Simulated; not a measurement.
# Ni2Ba2Er2, a composed functional: a self-consistent calculation at fixed positions

Program: an electronic-structure code (development build), plane waves with its own PAW datasets. The cell is a known structure type with other elements put in, at an estimated volume. It was generated, and needn't be a real material.

## Input

Lengths are in Å, energies in eV and positions fractional. Keys for the starting density, mixing and convergence are left out.

```yaml
crystal:
  lattice:
    - [2.283019, 3.954301, 0.0]
    - [-2.283019, 3.954301, 0.0]
    - [0.0, 0.0, 9.564483]
  atoms:
    - { symbol: Ni, position: [0.3333, 0.3334, 0.25] }
    - { symbol: Ni, position: [0.6666, 0.6667, 0.75] }
    - { symbol: Ba, position: [0.0, 0.0, 0.0] }
    - { symbol: Ba, position: [0.0, 0.0, 0.5] }
    - { symbol: Er, position: [0.3333, 0.3334, 0.75] }
    - { symbol: Er, position: [0.6666, 0.6667, 0.25] }
kpoints:
  mp_grid: { grid: [5, 5, 2], shift: [0.0, 0.0, 0.5] }
magnetization:
  spin_polarized: false
scf:
  occupations: { method: fermi_dirac, width: 0.0127 }
  lower_state_search: "off"
hamiltonian:
  pseudopotentials: { kind: paw }
  xc:
    exchange: { pbe: { weight: 1.0, kappa: 0.733, mu: 0.1708 } }
    correlation: lda
basis:
  ecutwfc: 420
```

## Result

- Free energy: -47827.1922 eV per cell, -7971.1987 eV per atom (its zero depends on the PAW datasets)
- Energy extrapolated to zero smearing: -47827.1680 eV per cell
- Valence electrons: 100
- k-points at the start of the run: 9
- Spin: not polarised

Electrons near each atom are the smooth valence density's integral over a sphere (radii in Å: Ni 1.38, Ba 1.40, Er 1.40). The spheres may overlap, only waves up to 11 Å⁻¹ are summed, and the values aren't ionic charges.

| Atom | Electrons |
|---|---|
| Ni 1 | 17.56 |
| Ni 2 | 17.56 |
| Ba 3 | 7.43 |
| Ba 4 | 7.43 |
| Er 5 | 20.23 |
| Er 6 | 20.23 |

Long-wave Fourier components of the smooth valence density, as its integral over the cell times exp(-iG·r), in electrons:

| h k l | d, Å | Re | Im |
|---|---|---|---|
| 0 0 2 | 4.782 | -56.1 | 0.00 |
| 1 0 0 | 3.954 | -22.0 | -0.01 |
| 0 1 0 | 3.954 | -22.0 | 0.01 |
| 1 1 0 | 3.954 | -22.0 | 0.00 |
| 1 0 1 | 3.654 | 2.37 | 0.00 |
| 1 0 -1 | 3.654 | -2.37 | 0.00 |
| 0 1 1 | 3.654 | 2.37 | 0.00 |
| 0 1 -1 | 3.654 | -2.37 | 0.00 |
| 1 1 1 | 3.654 | -2.37 | 0.00 |
| 1 1 -1 | 3.654 | 2.37 | 0.00 |
| 1 0 2 | 3.047 | 35.6 | 0.01 |
| 1 0 -2 | 3.047 | 35.6 | 0.01 |
| 0 1 2 | 3.047 | 35.6 | -0.01 |
| 0 1 -2 | 3.047 | 35.6 | -0.01 |

This state isn't known to be the ground state.
